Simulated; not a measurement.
# C2Na2S2, PBE: a self-consistent calculation at fixed positions

Program: an electronic-structure code (development build), plane waves with its own PAW datasets. The cell is a known structure type with other elements put in, at an estimated volume. It was generated, and needn't be a real material.

## Input

Lengths are in Å, energies in eV and positions fractional. Keys for the starting density, mixing and convergence are left out.

```yaml
crystal:
  lattice:
    - [3.954582, 0.0, 0.0]
    - [0.0, 3.954582, 0.0]
    - [0.0, 0.0, 6.365564]
  atoms:
    - { symbol: C, position: [0.0, 0.5, 0.6493] }
    - { symbol: C, position: [0.5, 0.0, 0.3507] }
    - { symbol: Na, position: [0.0, 0.0, 0.0] }
    - { symbol: Na, position: [0.5, 0.5, 0.0] }
    - { symbol: S, position: [0.0, 0.5, 0.2056] }
    - { symbol: S, position: [0.5, 0.0, 0.7944] }
kpoints:
  mp_grid: { grid: [5, 5, 3], shift: [0.5, 0.5, 0.5] }
magnetization:
  spin_polarized: false
scf:
  occupations: { method: fermi_dirac }
  lower_state_search: "off"
hamiltonian:
  pseudopotentials: { kind: paw }
  xc: pbe
basis:
  ecutwfc: 420
```

## Result

- Free energy: -5265.4450 eV per cell, -877.5742 eV per atom (its zero depends on the PAW datasets)
- Energy extrapolated to zero smearing: -5265.3594 eV per cell
- Valence electrons: 38
- k-points at the start of the run: 12
- Spin: not polarised

Electrons near each atom are the smooth valence density's integral over a sphere (radii in Å: C 1.06, Na 1.40, S 1.32). The spheres may overlap, only waves up to 11 Å⁻¹ are summed, and the values aren't ionic charges.

| Atom | Electrons |
|---|---|
| C 1 | 2.88 |
| C 2 | 2.88 |
| Na 3 | 8.95 |
| Na 4 | 8.95 |
| S 5 | 5.20 |
| S 6 | 5.20 |

Long-wave Fourier components of the smooth valence density, as its integral over the cell times exp(-iG·r), in electrons:

| h k l | d, Å | Re | Im |
|---|---|---|---|
| 0 0 1 | 6.366 | 15.1 | 0.00 |
| 0 1 1 | 3.359 | 0.00 | 2.13 |
| 0 1 -1 | 3.359 | 0.00 | -2.13 |
| 1 0 1 | 3.359 | 0.00 | -2.13 |
| 1 0 -1 | 3.359 | 0.00 | 2.13 |
| 0 0 2 | 3.183 | 7.42 | 0.00 |
| 1 1 0 | 2.796 | 4.52 | 0.00 |
| 1 -1 0 | 2.796 | 4.52 | 0.00 |
| 1 1 1 | 2.560 | 13.2 | 0.00 |
| 1 1 -1 | 2.560 | 13.2 | 0.00 |
| 1 -1 1 | 2.560 | 13.2 | 0.00 |
| 1 -1 -1 | 2.560 | 13.2 | 0.00 |
| 0 1 2 | 2.479 | 0.00 | 4.91 |
| 0 1 -2 | 2.479 | 0.00 | -4.91 |

This state isn't known to be the ground state.
